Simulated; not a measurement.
# Ge4O2Tb4, a composed functional: a self-consistent calculation at fixed positions

Program: an electronic-structure code (development build), plane waves with its own PAW datasets. The cell is a known structure type with other elements put in, at an estimated volume. It was generated, and needn't be a real material.

## Input

Lengths are in Å, energies in eV and positions fractional. Keys for the starting density, mixing and convergence are left out.

```yaml
crystal:
  lattice:
    - [0.0, 4.20146252, 0.0]
    - [5.30063699, -2.10073076, 0.0]
    - [-0.53211486, 2.10073076, -8.80743199]
  atoms:
    - { symbol: Ge, position: [0.1442, 0.2288, 0.9404] }
    - { symbol: Ge, position: [0.8558, 0.7712, 0.0596] }
    - { symbol: O, position: [0.7728, 0.4146, 0.869] }
    - { symbol: O, position: [0.2272, 0.5854, 0.131] }
    - { symbol: Tb, position: [0.3138, 0.242, 0.6144] }
    - { symbol: Tb, position: [0.6862, 0.758, 0.3856] }
    - { symbol: Tb, position: [0.5027, 0.8313, 0.8259] }
    - { symbol: Tb, position: [0.4973, 0.1687, 0.1741] }
    - { symbol: Ge, position: [0.0056, 0.639, 0.6278] }
    - { symbol: Ge, position: [0.9944, 0.361, 0.3722] }
kpoints:
  mp_grid: { grid: [5, 4, 2], shift: [0.0, 0.5, 0.5] }
magnetization:
  spin_polarized: false
scf:
  occupations: { method: fermi_dirac, width: 0.0122 }
  lower_state_search: "off"
hamiltonian:
  pseudopotentials: { kind: paw }
  xc: { exchange: { rpw86: 0.32, pbe: 0.68 }, correlation: pbe }
basis:
  ecutwfc: 420
```

## Result

- Free energy: -58195.7831 eV per cell, -5819.5783 eV per atom (its zero depends on the PAW datasets)
- Energy extrapolated to zero smearing: -58195.7692 eV per cell
- Valence electrons: 144
- k-points at the start of the run: 20
- Spin: not polarised

Electrons near each atom are the smooth valence density's integral over a sphere (radii in Å: Ge 1.40, O 0.95, Tb 1.40). The spheres may overlap, only waves up to 11 Å⁻¹ are summed, and the values aren't ionic charges.

| Atom | Electrons |
|---|---|
| Ge 1 | 12.86 |
| Ge 2 | 12.86 |
| O 3 | 5.43 |
| O 4 | 5.43 |
| Tb 5 | 16.90 |
| Tb 6 | 16.90 |
| Tb 7 | 16.94 |
| Tb 8 | 16.94 |
| Ge 9 | 13.06 |
| Ge 10 | 13.06 |

Long-wave Fourier components of the smooth valence density, as its integral over the cell times exp(-iG·r), in electrons:

| h k l | d, Å | Re | Im |
|---|---|---|---|
| 0 0 1 | 8.807 | 3.73 | 0.00 |
| 0 1 0 | 5.291 | -4.86 | 0.00 |
| 0 1 -1 | 4.661 | 17.1 | 0.00 |
| 0 1 1 | 4.419 | 8.66 | 0.00 |
| 0 0 2 | 4.404 | 2.23 | 0.00 |
| 1 0 0 | 3.830 | -1.08 | 0.00 |
| 1 -1 1 | 3.830 | -1.06 | 0.00 |
| 1 0 1 | 3.795 | 9.58 | 0.00 |
| 1 -1 0 | 3.795 | 9.57 | 0.00 |
| 0 1 -2 | 3.490 | 4.76 | 0.00 |
| 0 1 2 | 3.289 | -11.8 | 0.00 |
| 1 0 -1 | 3.285 | -20.0 | 0.00 |
| 1 -1 2 | 3.285 | -20.0 | 0.00 |
| 1 0 2 | 3.219 | -0.74 | 0.00 |

This state isn't known to be the ground state.
